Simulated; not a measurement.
# Ti5As4, LDA: a self-consistent calculation at fixed positions

Program: an electronic-structure code (development build), plane waves with its own PAW datasets. The cell is a known structure type with other elements put in, then strained and with its atoms displaced. It was generated, and needn't be a real material.

## Input

Lengths are in Å, energies in eV and positions fractional. Keys for the starting density, mixing and convergence are left out.

```yaml
crystal:
  lattice:
    - [0.008264, -0.00498, 3.392505]
    - [4.879781, -4.883561, 1.715169]
    - [4.89276, 4.904805, -1.691561]
  atoms:
    - { symbol: Ti, position: [0.912843, 0.98659, 0.996] }
    - { symbol: As, position: [0.228665, 0.775385, 0.336318] }
    - { symbol: As, position: [0.046093, 0.645061, 0.729457] }
    - { symbol: As, position: [0.648003, 0.249347, 0.658617] }
    - { symbol: As, position: [0.930887, 0.340696, 0.251013] }
    - { symbol: Ti, position: [0.394952, 0.952829, 0.648398] }
    - { symbol: Ti, position: [0.236271, 0.330969, 0.930373] }
    - { symbol: Ti, position: [0.648141, 0.029797, 0.302591] }
    - { symbol: Ti, position: [0.633548, 0.633238, 0.05411] }
kpoints:
  mp_grid: { grid: [6, 3, 3], shift: [0.5, 0.5, 0.0] }
magnetization:
  spin_polarized: true
  magnetic_field: -7.88
scf:
  occupations: { method: fermi_dirac }
hamiltonian:
  pseudopotentials: { kind: paw }
  xc: lda
basis:
  ecutwfc: 420
```

## Result

- Free energy: -31350.8790 eV per cell, -3483.4310 eV per atom (its zero depends on the PAW datasets)
- Energy extrapolated to zero smearing: -31350.7096 eV per cell
- Valence electrons: 120
- k-points at the start of the run: 27
- Spin: collinear, with every site's spin moment under 0.01 μB

Electrons near each atom are the smooth valence density's integral over a sphere (radii in Å: Ti 1.40, As 1.40). The spheres may overlap, only waves up to 11 Å⁻¹ are summed, and the values aren't ionic charges.

| Atom | Electrons |
|---|---|
| Ti 1 | 10.94 |
| As 2 | 14.38 |
| As 3 | 14.06 |
| As 4 | 14.19 |
| As 5 | 14.11 |
| Ti 6 | 11.01 |
| Ti 7 | 11.04 |
| Ti 8 | 11.20 |
| Ti 9 | 10.98 |

Long-wave Fourier components of the smooth valence density, as its integral over the cell times exp(-iG·r), in electrons:

| h k l | d, Å | Re | Im |
|---|---|---|---|
| 0 0 1 | 6.929 | 4.31 | -0.66 |
| 0 1 0 | 6.899 | 5.51 | -0.25 |
| 0 1 -1 | 4.892 | -12.1 | 1.74 |
| 0 1 1 | 4.886 | -6.57 | -5.71 |
| 0 0 2 | 3.465 | -20.4 | -4.22 |
| 0 2 0 | 3.450 | -11.4 | 4.49 |
| 1 1 0 | 3.210 | 4.23 | 6.12 |
| 1 1 -1 | 3.208 | 11.4 | 4.47 |
| 1 0 0 | 3.202 | 6.06 | 2.99 |
| 1 0 -1 | 3.200 | 2.63 | 8.78 |
| 0 1 -2 | 3.098 | 8.95 | 0.19 |
| 0 1 2 | 3.095 | -0.71 | 2.83 |
| 0 2 -1 | 3.089 | -2.83 | -0.55 |
| 0 2 1 | 3.087 | 19.1 | -3.41 |

This state isn't known to be the ground state.
